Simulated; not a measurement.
# Ca4Ni4N4, BLYP: a self-consistent calculation at fixed positions

Program: an electronic-structure code (development build), plane waves with its own PAW datasets. The cell is disordered. It was generated, and needn't be a real material.

## Input

Lengths are in Å, energies in eV and positions fractional. Keys for the starting density, mixing and convergence are left out.

```yaml
crystal:
  lattice:
    - [5.368327, -0.87091, -0.918766]
    - [-0.394236, 5.881129, 0.739703]
    - [0.497699, -0.735214, 5.810666]
  atoms:
    - { symbol: Ca, position: [0.838307, 0.905988, 0.382011] }
    - { symbol: Ca, position: [0.691308, 0.019968, 0.900647] }
    - { symbol: Ca, position: [0.246687, 0.30081, 0.211329] }
    - { symbol: Ca, position: [0.328183, 0.707741, 0.556708] }
    - { symbol: Ni, position: [0.976808, 0.315874, 0.621492] }
    - { symbol: Ni, position: [0.395269, 0.313571, 0.773049] }
    - { symbol: Ni, position: [0.240658, 0.744699, 0.008814] }
    - { symbol: Ni, position: [0.726527, 0.577718, 0.99869] }
    - { symbol: "N", position: [0.039092, 0.87764, 0.751164] }
    - { symbol: "N", position: [0.004156, 0.5899, 0.258874] }
    - { symbol: "N", position: [0.583673, 0.183445, 0.521721] }
    - { symbol: "N", position: [0.694049, 0.375299, 0.298806] }
kpoints:
  mp_grid: { grid: [4, 3, 3], shift: [0.5, 0.0, 0.0] }
magnetization:
  spin_polarized: false
scf:
  occupations: { method: fermi_dirac }
  lower_state_search: "off"
hamiltonian:
  pseudopotentials: { kind: paw }
  xc: blyp
basis:
  ecutwfc: 420
```

## Result

- Free energy: -32221.1689 eV per cell, -2685.0974 eV per atom (its zero depends on the PAW datasets)
- Energy extrapolated to zero smearing: -32221.0139 eV per cell
- Valence electrons: 132
- k-points at the start of the run: 18
- Spin: not polarised

Electrons near each atom are the smooth valence density's integral over a sphere (radii in Å: Ca 1.40, Ni 1.38, N 1.02). The spheres may overlap, only waves up to 11 Å⁻¹ are summed, and the values aren't ionic charges.

| Atom | Electrons |
|---|---|
| Ca 1 | 8.65 |
| Ca 2 | 8.70 |
| Ca 3 | 8.61 |
| Ca 4 | 8.71 |
| Ni 5 | 17.49 |
| Ni 6 | 17.57 |
| Ni 7 | 17.55 |
| Ni 8 | 17.54 |
| N 9 | 4.57 |
| N 10 | 4.70 |
| N 11 | 4.65 |
| N 12 | 4.56 |

Long-wave Fourier components of the smooth valence density, as its integral over the cell times exp(-iG·r), in electrons:

| h k l | d, Å | Re | Im |
|---|---|---|---|
| 0 0 1 | 5.865 | 12.4 | 17.8 |
| 0 1 0 | 5.763 | -20.0 | -4.07 |
| 1 0 0 | 5.340 | 2.95 | -3.52 |
| 1 -1 0 | 4.499 | -2.79 | -2.51 |
| 0 1 -1 | 4.157 | -24.6 | 22.8 |
| 1 0 -1 | 4.085 | -18.8 | 4.73 |
| 0 1 1 | 4.066 | 7.43 | 24.4 |
| 1 0 1 | 3.825 | -5.59 | -6.96 |
| 1 -1 -1 | 3.638 | 8.54 | -21.3 |
| 1 1 0 | 3.515 | 4.34 | 7.03 |
| 1 -1 1 | 3.505 | 0.27 | -18.1 |
| 1 1 -1 | 3.094 | 5.27 | -4.56 |
| 1 1 1 | 2.942 | 0.04 | 1.32 |
| 0 0 2 | 2.933 | 9.93 | -4.89 |

This state isn't known to be the ground state.
